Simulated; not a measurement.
# Re2O4, PBE +U with spin-orbit coupling: a self-consistent calculation at fixed positions

Program: an electronic-structure code (development build), plane waves with its own PAW datasets. The cell is a known structure type with other elements put in, at an estimated volume. It was generated, and needn't be a real material.

## Input

Lengths are in Å, energies in eV and positions fractional. Keys for the starting density, mixing and convergence are left out.

```yaml
crystal:
  lattice:
    - [4.59978774, 0.0, 0.0]
    - [0.0, 4.59978774, 0.0]
    - [0.0, 0.0, 3.02367818]
  atoms:
    - { symbol: Re, position: [0.0, 0.0, 0.0] }
    - { symbol: Re, position: [0.5, 0.5, 0.5] }
    - { symbol: O, position: [0.304, 0.304, 0.0] }
    - { symbol: O, position: [0.696, 0.696, 0.0] }
    - { symbol: O, position: [0.804, 0.196, 0.5] }
    - { symbol: O, position: [0.196, 0.804, 0.5] }
kpoints:
  mp_grid: { grid: [4, 4, 6], shift: [0.0, 0.0, 0.5] }
magnetization:
  noncollinear: true
  spin_orbit: true
scf:
  occupations: { method: fermi_dirac }
hamiltonian:
  pseudopotentials: { kind: paw_fr }
  xc: pbe
  hubbard:
    projectors: all-electron-ortho-atomic
    sites: [{ species: Re, l: d, u: 2.05, j: 0.32 }]
basis:
  ecutwfc: 420
```

## Result

- Free energy: -24053.1067 eV per cell, -4008.8511 eV per atom (its zero depends on the PAW datasets)
- Energy extrapolated to zero smearing: -24053.0320 eV per cell
- Valence electrons: 54
- k-points at the start of the run: 18
- Spin: spinor wavefunctions, with every site's spin moment under 0.01 μB

Electrons near each atom are the smooth valence density's integral over a sphere (radii in Å: Re 1.40, O 0.95). The spheres may overlap, only waves up to 11 Å⁻¹ are summed, and the values aren't ionic charges.

| Atom | Electrons |
|---|---|
| Re 1 | 14.40 |
| Re 2 | 14.40 |
| O 3 | 5.86 |
| O 4 | 5.86 |
| O 5 | 5.86 |
| O 6 | 5.86 |

Eigenvalues of the Hubbard occupation matrices (spin and orbital together):

- Re 1 5d: 0.34 0.34 0.35 0.35 0.37 0.37 0.72 0.72 0.79 0.79
- Re 2 5d: 0.34 0.34 0.35 0.35 0.37 0.37 0.72 0.72 0.79 0.79

Long-wave Fourier components of the smooth valence density, as its integral over the cell times exp(-iG·r), in electrons:

| h k l | d, Å | Re | Im |
|---|---|---|---|
| 1 1 0 | 3.252 | 19.6 | 0.00 |
| 1 -1 0 | 3.252 | 19.6 | 0.00 |
| 0 1 1 | 2.527 | 8.16 | 0.00 |
| 0 1 -1 | 2.527 | 8.16 | 0.00 |
| 1 0 1 | 2.527 | 8.16 | 0.00 |
| 1 0 -1 | 2.527 | 8.16 | 0.00 |
| 0 2 0 | 2.300 | 0.59 | 0.00 |
| 2 0 0 | 2.300 | 0.59 | 0.00 |
| 1 1 1 | 2.215 | -12.2 | 0.00 |
| 1 1 -1 | 2.215 | -12.2 | 0.00 |
| 1 -1 1 | 2.215 | 12.2 | 0.00 |
| 1 -1 -1 | 2.215 | 12.2 | 0.00 |
| 1 2 0 | 2.057 | 7.47 | 0.00 |
| 1 -2 0 | 2.057 | -7.47 | 0.00 |

A later search on this cell and these settings reached a state 125 meV per atom lower, so the state above isn't the ground state.
